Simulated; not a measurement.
# Cu2As2C7, PBE: a self-consistent calculation at fixed positions

Program: an electronic-structure code (development build), plane waves with its own PAW datasets. The cell is a known structure type with other elements put in, then strained and with its atoms displaced. It was generated, and needn't be a real material.

## Input

Lengths are in Å, energies in eV and positions fractional. Keys for the starting density, mixing and convergence are left out.

```yaml
crystal:
  lattice:
    - [3.497926, 4.130919, -0.007541]
    - [3.441097, -4.082184, -0.029222]
    - [1.666752, -0.000422, -4.523755]
  atoms:
    - { symbol: Cu, position: [0.346164, 0.693289, 0.507605] }
    - { symbol: Cu, position: [0.669758, 0.309008, 0.483466] }
    - { symbol: As, position: [0.230721, 0.190543, 0.075454] }
    - { symbol: As, position: [0.761327, 0.815871, 0.903432] }
    - { symbol: C, position: [0.9885, 0.985747, 0.034457] }
    - { symbol: C, position: [0.369573, 0.390829, 0.782659] }
    - { symbol: C, position: [0.613418, 0.62793, 0.239358] }
    - { symbol: C, position: [0.427118, 0.054422, 0.285063] }
    - { symbol: C, position: [0.961078, 0.583398, 0.684458] }
    - { symbol: C, position: [0.595011, 0.967878, 0.760951] }
    - { symbol: C, position: [0.070939, 0.426695, 0.286823] }
kpoints:
  mp_grid: { grid: [4, 4, 4], shift: [0.0, 0.5, 0.0] }
magnetization:
  spin_polarized: false
scf:
  occupations: { method: fermi_dirac }
  lower_state_search: "off"
hamiltonian:
  pseudopotentials: { kind: paw }
  xc: pbe
basis:
  ecutwfc: 420
```

## Result

- Free energy: -24684.1579 eV per cell, -2244.0144 eV per atom (its zero depends on the PAW datasets)
- Energy extrapolated to zero smearing: -24684.0537 eV per cell
- Valence electrons: 96
- k-points at the start of the run: 32
- Spin: not polarised

Electrons near each atom are the smooth valence density's integral over a sphere (radii in Å: Cu 1.40, As 1.40, C 1.06). The spheres may overlap, only waves up to 11 Å⁻¹ are summed, and the values aren't ionic charges.

| Atom | Electrons |
|---|---|
| Cu 1 | 19.55 |
| Cu 2 | 19.15 |
| As 3 | 16.46 |
| As 4 | 16.49 |
| C 5 | 4.21 |
| C 6 | 4.40 |
| C 7 | 4.09 |
| C 8 | 3.74 |
| C 9 | 3.30 |
| C 10 | 4.40 |
| C 11 | 3.33 |

Long-wave Fourier components of the smooth valence density, as its integral over the cell times exp(-iG·r), in electrons:

| h k l | d, Å | Re | Im |
|---|---|---|---|
| 1 0 0 | 5.133 | -16.6 | 0.74 |
| 0 1 0 | 5.059 | -3.30 | 0.21 |
| 0 0 1 | 4.515 | -10.6 | -0.31 |
| 1 -1 0 | 4.106 | 3.59 | 2.80 |
| 1 0 1 | 3.972 | 9.40 | -1.33 |
| 0 1 1 | 3.955 | 9.10 | -0.35 |
| 1 1 0 | 3.249 | 4.20 | 0.01 |
| 1 1 1 | 3.228 | -51.9 | -0.26 |
| 1 -1 -1 | 3.046 | 43.3 | -0.29 |
| 1 -1 1 | 3.030 | 33.0 | 1.26 |
| 1 0 -1 | 3.006 | 26.5 | -1.04 |
| 0 1 -1 | 2.984 | 30.8 | -1.54 |
| 2 0 0 | 2.567 | -22.9 | -0.30 |
| 2 0 1 | 2.551 | -8.46 | -3.50 |

This state isn't known to be the ground state.
